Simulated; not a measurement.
# Lu2Ir2Ge8, a composed functional: a self-consistent calculation at fixed positions

Program: an electronic-structure code (development build), plane waves with its own PAW datasets. The cell is a known structure type with other elements put in, then strained and with its atoms displaced. It was generated, and needn't be a real material.

## Input

Lengths are in Å, energies in eV and positions fractional. Keys for the starting density, mixing and convergence are left out.

```yaml
crystal:
  lattice:
    - [4.050359, -0.047952, 0.080495]
    - [2.114836, -7.528703, 0.05647]
    - [-0.128907, 0.013895, -6.597094]
  atoms:
    - { symbol: Lu, position: [0.374135, 0.24555, 0.748191] }
    - { symbol: Lu, position: [0.620952, 0.761228, 0.274878] }
    - { symbol: Ir, position: [0.720699, 0.567308, 0.746545] }
    - { symbol: Ir, position: [0.258254, 0.42593, 0.261133] }
    - { symbol: Ge, position: [0.168921, 0.645586, 0.956706] }
    - { symbol: Ge, position: [0.855417, 0.349053, 0.456171] }
    - { symbol: Ge, position: [0.823794, 0.370101, 0.035921] }
    - { symbol: Ge, position: [0.214036, 0.624618, 0.539679] }
    - { symbol: Ge, position: [0.585051, 0.875235, 0.761558] }
    - { symbol: Ge, position: [0.400971, 0.148754, 0.245414] }
    - { symbol: Ge, position: [0.005639, 0.997256, 0.997354] }
    - { symbol: Ge, position: [0.983038, 0.983131, 0.496638] }
kpoints:
  mp_grid: { grid: [5, 3, 3], shift: [0.5, 0.5, 0.0] }
magnetization:
  spin_polarized: false
scf:
  occupations: { method: methfessel_paxton, width: 0.0415 }
  lower_state_search: "off"
hamiltonian:
  pseudopotentials: { kind: paw }
  xc: { exchange: r2scan, correlation: pbe }
basis:
  ecutwfc: 500
```

## Result

- Free energy: -87795.3030 eV per cell, -7316.2753 eV per atom (its zero depends on the PAW datasets)
- Energy extrapolated to zero smearing: -87795.3031 eV per cell
- Valence electrons: 196
- k-points at the start of the run: 23
- Spin: not polarised

Electrons near each atom are the smooth valence density's integral over a sphere (radii in Å: Lu 1.40, Ir 1.40, Ge 1.40). The spheres may overlap, only waves up to 11 Å⁻¹ are summed, and the values aren't ionic charges.

| Atom | Electrons |
|---|---|
| Lu 1 | 22.89 |
| Lu 2 | 22.85 |
| Ir 3 | 16.58 |
| Ir 4 | 16.82 |
| Ge 5 | 13.29 |
| Ge 6 | 13.46 |
| Ge 7 | 13.41 |
| Ge 8 | 13.56 |
| Ge 9 | 13.27 |
| Ge 10 | 13.59 |
| Ge 11 | 12.99 |
| Ge 12 | 12.97 |

Long-wave Fourier components of the smooth valence density, as its integral over the cell times exp(-iG·r), in electrons:

| h k l | d, Å | Re | Im |
|---|---|---|---|
| 0 1 0 | 7.503 | -16.5 | -0.87 |
| 0 0 1 | 6.593 | -3.83 | 0.48 |
| 0 1 -1 | 4.962 | -1.38 | -1.48 |
| 0 1 1 | 4.944 | 4.78 | -1.91 |
| 1 1 0 | 3.931 | -18.9 | 0.83 |
| 1 0 0 | 3.885 | -7.63 | -2.46 |
| 0 2 0 | 3.752 | -11.4 | 5.22 |
| 1 1 -1 | 3.436 | 8.52 | -2.93 |
| 1 0 -1 | 3.402 | 1.23 | 2.33 |
| 1 1 1 | 3.320 | -6.20 | 2.04 |
| 0 0 2 | 3.297 | -21.3 | 9.19 |
| 1 0 1 | 3.294 | 3.80 | -2.85 |
| 0 2 -1 | 3.266 | -8.07 | -4.82 |
| 0 2 1 | 3.256 | 13.0 | 2.51 |

This state isn't known to be the ground state.
